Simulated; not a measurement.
# Pt3Ce3Mg3, r2SCAN: a self-consistent calculation at fixed positions

Program: an electronic-structure code (development build), plane waves with its own PAW datasets. The cell is strained, with displaced atoms. It was generated, and needn't be a real material.

## Input

Lengths are in Å, energies in eV and positions fractional. Keys for the starting density, mixing and convergence are left out.

```yaml
crystal:
  lattice:
    - [7.502399, -0.159904, -0.054127]
    - [-3.88968, 6.986628, 0.054618]
    - [-0.029667, 0.017438, 4.111304]
  atoms:
    - { symbol: Pt, position: [0.042376, 0.012666, 0.93034] }
    - { symbol: Ce, position: [0.379387, 0.967942, 0.013942] }
    - { symbol: Ce, position: [0.602421, 0.642983, 0.049398] }
    - { symbol: Ce, position: [0.038237, 0.434236, 0.025534] }
    - { symbol: Mg, position: [0.806739, 0.005532, 0.46326] }
    - { symbol: Mg, position: [0.181157, 0.247971, 0.509511] }
    - { symbol: Mg, position: [0.027593, 0.747144, 0.524324] }
    - { symbol: Pt, position: [0.672825, 0.344665, 0.497908] }
    - { symbol: Pt, position: [0.317044, 0.650469, 0.436061] }
kpoints:
  mp_grid: { grid: [3, 3, 5], shift: [0.0, 0.0, 0.5] }
magnetization:
  spin_polarized: false
scf:
  occupations: { method: fermi_dirac }
  lower_state_search: standard
hamiltonian:
  pseudopotentials: { kind: paw }
  xc: r2scan
basis:
  ecutwfc: 500
```

## Result

- Free energy: -63163.1139 eV per cell, -7018.1238 eV per atom (its zero depends on the PAW datasets)
- Energy extrapolated to zero smearing: -63162.8031 eV per cell
- Valence electrons: 120
- k-points at the start of the run: 23
- Spin: not polarised

Electrons near each atom are the smooth valence density's integral over a sphere (radii in Å: Pt 1.40, Ce 1.40, Mg 1.40). The spheres may overlap, only waves up to 11 Å⁻¹ are summed, and the values aren't ionic charges.

| Atom | Electrons |
|---|---|
| Pt 1 | 17.18 |
| Ce 2 | 9.34 |
| Ce 3 | 9.32 |
| Ce 4 | 9.45 |
| Mg 5 | 9.11 |
| Mg 6 | 9.30 |
| Mg 7 | 9.12 |
| Pt 8 | 16.84 |
| Pt 9 | 17.27 |

Long-wave Fourier components of the smooth valence density, as its integral over the cell times exp(-iG·r), in electrons:

| h k l | d, Å | Re | Im |
|---|---|---|---|
| 0 1 0 | 6.902 | 1.22 | 3.73 |
| 1 -1 0 | 6.705 | 3.14 | 3.34 |
| 1 0 0 | 6.477 | 12.1 | -9.08 |
| 0 0 1 | 4.111 | -17.6 | -3.70 |
| 1 -2 0 | 3.996 | 25.9 | 0.97 |
| 1 1 0 | 3.851 | 25.8 | -4.39 |
| 2 -1 0 | 3.749 | 26.5 | 1.26 |
| 0 1 1 | 3.544 | 19.3 | 11.7 |
| 1 -1 -1 | 3.531 | 2.34 | -8.88 |
| 0 1 -1 | 3.520 | 10.0 | -4.33 |
| 1 0 -1 | 3.484 | 5.31 | -13.1 |
| 1 -1 1 | 3.479 | 19.1 | 4.88 |
| 1 0 1 | 3.457 | 4.92 | 4.45 |
| 0 2 0 | 3.451 | 3.82 | -2.27 |

This state isn't known to be the ground state.
